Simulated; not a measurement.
# Pt4Sc, a composed functional: a self-consistent calculation at fixed positions

Program: an electronic-structure code (development build), plane waves with its own PAW datasets. The cell is a known structure type with other elements put in, at an estimated volume. It was generated, and needn't be a real material.

## Input

Lengths are in Å, energies in eV and positions fractional. Keys for the starting density, mixing and convergence are left out.

```yaml
crystal:
  lattice:
    - [2.596304, 4.325033, 0.0]
    - [2.596304, -4.325033, 0.0]
    - [0.0, 0.0, -4.506251]
  atoms:
    - { symbol: Pt, position: [0.5, 0.0, 0.5] }
    - { symbol: Pt, position: [0.0, 0.5, 0.5] }
    - { symbol: Sc, position: [0.0, 0.0, 0.0] }
    - { symbol: Pt, position: [0.333, 0.667, 0.0] }
    - { symbol: Pt, position: [0.667, 0.333, 0.0] }
kpoints:
  mp_grid: { grid: [4, 4, 4], shift: [0.0, 0.0, 0.0] }
magnetization:
  spin_polarized: false
scf:
  occupations: { method: gaussian, width: 0.0147 }
  lower_state_search: "off"
hamiltonian:
  pseudopotentials: { kind: paw }
  xc: { exchange: rpbe, correlation: pbe }
basis:
  ecutwfc: 420
```

## Result

- Free energy: -52289.4144 eV per cell, -10457.8829 eV per atom (its zero depends on the PAW datasets)
- Energy extrapolated to zero smearing: -52289.4141 eV per cell
- Valence electrons: 83
- k-points at the start of the run: 21
- Spin: not polarised

Electrons near each atom are the smooth valence density's integral over a sphere (radii in Å: Pt 1.40, Sc 1.40). The spheres may overlap, only waves up to 11 Å⁻¹ are summed, and the values aren't ionic charges.

| Atom | Electrons |
|---|---|
| Pt 1 | 17.02 |
| Pt 2 | 17.02 |
| Sc 3 | 9.29 |
| Pt 4 | 16.98 |
| Pt 5 | 16.98 |

Long-wave Fourier components of the smooth valence density, as its integral over the cell times exp(-iG·r), in electrons:

| h k l | d, Å | Re | Im |
|---|---|---|---|
| 0 0 1 | 4.506 | 8.16 | 0.00 |
| 0 1 0 | 4.452 | -6.06 | 0.00 |
| 1 0 0 | 4.452 | -6.06 | 0.00 |
| 1 -1 0 | 4.325 | -33.9 | 0.00 |
| 0 1 1 | 3.167 | -4.75 | 0.00 |
| 0 1 -1 | 3.167 | -4.75 | 0.00 |
| 1 0 1 | 3.167 | -4.75 | 0.00 |
| 1 0 -1 | 3.167 | -4.75 | 0.00 |
| 1 -1 1 | 3.120 | 17.5 | 0.00 |
| 1 -1 -1 | 3.120 | 17.5 | 0.00 |
| 1 1 0 | 2.596 | 5.32 | 0.00 |
| 1 -2 0 | 2.521 | 22.9 | 0.00 |
| 2 -1 0 | 2.521 | 22.9 | 0.00 |
| 0 0 2 | 2.253 | 36.0 | 0.00 |

This state isn't known to be the ground state.
